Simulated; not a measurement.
# Ir4Ce2Sn4, PBE: a self-consistent calculation at fixed positions

Program: an electronic-structure code (development build), plane waves with its own PAW datasets. The cell is strained, with displaced atoms. It was generated, and needn't be a real material.

## Input

Lengths are in Å, energies in eV and positions fractional. Keys for the starting density, mixing and convergence are left out.

```yaml
crystal:
  lattice:
    - [4.549109, 0.006862, 0.038618]
    - [0.006862, 4.483108, 0.022379]
    - [0.086215, 0.049961, 10.0587]
  atoms:
    - { symbol: Ir, position: [0.932164, 0.484344, 0.648865] }
    - { symbol: Ir, position: [0.554381, 0.993078, 0.359623] }
    - { symbol: Ce, position: [0.054434, 0.505697, 0.238431] }
    - { symbol: Ce, position: [0.456977, 0.917978, 0.767427] }
    - { symbol: Sn, position: [0.995523, 0.988276, 0.526596] }
    - { symbol: Sn, position: [0.530664, 0.506377, 0.496645] }
    - { symbol: Ir, position: [0.966375, 0.992016, 0.985124] }
    - { symbol: Ir, position: [0.534464, 0.517106, 0.014156] }
    - { symbol: Sn, position: [0.977351, 0.545615, 0.890439] }
    - { symbol: Sn, position: [0.486393, 0.964084, 0.112254] }
kpoints:
  mp_grid: { grid: [4, 4, 2], shift: [0.5, 0.5, 0.5] }
magnetization:
  spin_polarized: true
scf:
  occupations: { method: fermi_dirac }
hamiltonian:
  pseudopotentials: { kind: paw }
  xc: pbe
basis:
  ecutwfc: 420
```

## Result

- Free energy: -84989.3152 eV per cell, -8498.9315 eV per atom (its zero depends on the PAW datasets)
- Energy extrapolated to zero smearing: -84989.0847 eV per cell
- Valence electrons: 148
- k-points at the start of the run: 16
- Spin: collinear
- Total spin moment of the cell: about 1.4 μB

Electrons near each atom are the smooth valence density's integral over a sphere (radii in Å: Ir 1.40, Ce 1.40, Sn 1.40). The spheres may overlap, only waves up to 11 Å⁻¹ are summed, and the values aren't ionic charges. The spin moments are the program's own, from other spheres that don't overlap.

| Atom | Electrons | Spin moment, μB |
|---|---|---|
| Ir 1 | 16.33 | -0.01 |
| Ir 2 | 16.12 | -0.01 |
| Ce 3 | 9.28 | 0.69 |
| Ce 4 | 9.36 | 0.51 |
| Sn 5 | 12.53 | 0.00 |
| Sn 6 | 12.61 | 0.00 |
| Ir 7 | 16.40 | -0.01 |
| Ir 8 | 16.46 | -0.02 |
| Sn 9 | 13.23 | 0.00 |
| Sn 10 | 13.03 | 0.00 |

Long-wave Fourier components of the smooth valence density, as its integral over the cell times exp(-iG·r), in electrons:

| h k l | d, Å | Re | Im |
|---|---|---|---|
| 0 0 1 | 10.057 | 8.33 | 2.32 |
| 0 0 2 | 5.029 | 30.1 | -2.18 |
| 1 0 0 | 4.549 | -0.47 | 14.1 |
| 0 1 0 | 4.483 | -0.69 | 12.0 |
| 1 0 1 | 4.171 | -2.43 | 20.1 |
| 1 0 -1 | 4.118 | 3.45 | -25.3 |
| 0 1 1 | 4.110 | -2.33 | -9.97 |
| 0 1 -1 | 4.080 | 1.94 | 21.2 |
| 1 0 2 | 3.402 | -2.19 | 4.23 |
| 0 1 2 | 3.363 | -1.13 | 7.97 |
| 0 0 3 | 3.352 | 13.0 | 2.65 |
| 1 0 -2 | 3.345 | 0.24 | 11.4 |
| 0 1 -2 | 3.330 | 3.40 | -6.00 |
| 1 1 0 | 3.197 | -6.88 | -7.10 |

This state isn't known to be the ground state. An open f shell has many self-consistent states, and a run often ends in a higher one.
